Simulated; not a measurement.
# Y2Se6Ag2Ba2, PBE: a self-consistent calculation at fixed positions

Program: an electronic-structure code (development build), plane waves with its own PAW datasets. The cell is strained, with displaced atoms. It was generated, and needn't be a real material.

## Input

Lengths are in Å, energies in eV and positions fractional. Keys for the starting density, mixing and convergence are left out.

```yaml
crystal:
  lattice:
    - [4.200139, 0.021145, 0.004368]
    - [2.065078, -7.022045, -0.064047]
    - [-0.01096, -0.100419, -10.677741]
  atoms:
    - { symbol: "Y", position: [0.033871, 0.008626, 0.013601] }
    - { symbol: "Y", position: [0.995904, 0.986546, 0.504738] }
    - { symbol: Se, position: [0.587709, 0.760122, 0.958052] }
    - { symbol: Se, position: [0.375308, 0.296834, 0.430709] }
    - { symbol: Se, position: [0.364855, 0.259343, 0.065456] }
    - { symbol: Se, position: [0.635563, 0.717777, 0.537964] }
    - { symbol: Ag, position: [0.494456, 0.952499, 0.781031] }
    - { symbol: Ag, position: [0.403096, 0.068118, 0.26232] }
    - { symbol: Se, position: [0.095727, 0.883792, 0.233693] }
    - { symbol: Se, position: [0.887263, 0.215992, 0.756764] }
    - { symbol: Ba, position: [0.236211, 0.479683, 0.742916] }
    - { symbol: Ba, position: [0.748333, 0.514332, 0.256454] }
kpoints:
  mp_grid: { grid: [5, 3, 2], shift: [0.5, 0.5, 0.0] }
magnetization:
  spin_polarized: false
scf:
  occupations: { method: fermi_dirac }
  lower_state_search: "off"
hamiltonian:
  pseudopotentials: { kind: paw }
  xc: pbe
basis:
  ecutwfc: 420
```

## Result

- Free energy: -67607.0751 eV per cell, -5633.9229 eV per atom (its zero depends on the PAW datasets)
- Energy extrapolated to zero smearing: -67607.0750 eV per cell
- Valence electrons: 176
- k-points at the start of the run: 16
- Spin: not polarised

Electrons near each atom are the smooth valence density's integral over a sphere (radii in Å: Y 1.40, Se 1.40, Ag 1.40, Ba 1.40). The spheres may overlap, only waves up to 11 Å⁻¹ are summed, and the values aren't ionic charges.

| Atom | Electrons |
|---|---|
| Y 1 | 9.09 |
| Y 2 | 8.73 |
| Se 3 | 15.29 |
| Se 4 | 15.13 |
| Se 5 | 15.20 |
| Se 6 | 15.06 |
| Ag 7 | 18.17 |
| Ag 8 | 18.57 |
| Se 9 | 15.61 |
| Se 10 | 15.19 |
| Ba 11 | 7.44 |
| Ba 12 | 7.36 |

Long-wave Fourier components of the smooth valence density, as its integral over the cell times exp(-iG·r), in electrons:

| h k l | d, Å | Re | Im |
|---|---|---|---|
| 0 0 1 | 10.676 | 3.70 | -5.83 |
| 0 1 0 | 7.031 | 42.3 | -6.46 |
| 0 1 1 | 5.924 | 5.17 | -5.73 |
| 0 1 -1 | 5.822 | 15.9 | 6.11 |
| 0 0 2 | 5.338 | -13.0 | 6.27 |
| 0 1 2 | 4.291 | -17.6 | 16.1 |
| 0 1 -2 | 4.214 | -20.2 | 8.75 |
| 1 0 0 | 4.035 | -29.9 | -11.6 |
| 1 1 0 | 4.013 | -24.2 | -15.2 |
| 1 0 -1 | 3.784 | 22.4 | -4.11 |
| 1 0 1 | 3.766 | -27.1 | -5.61 |
| 1 1 1 | 3.761 | 12.3 | -5.73 |
| 1 1 -1 | 3.752 | -17.0 | -5.15 |
| 0 0 3 | 3.559 | -8.39 | -6.21 |

This state isn't known to be the ground state.
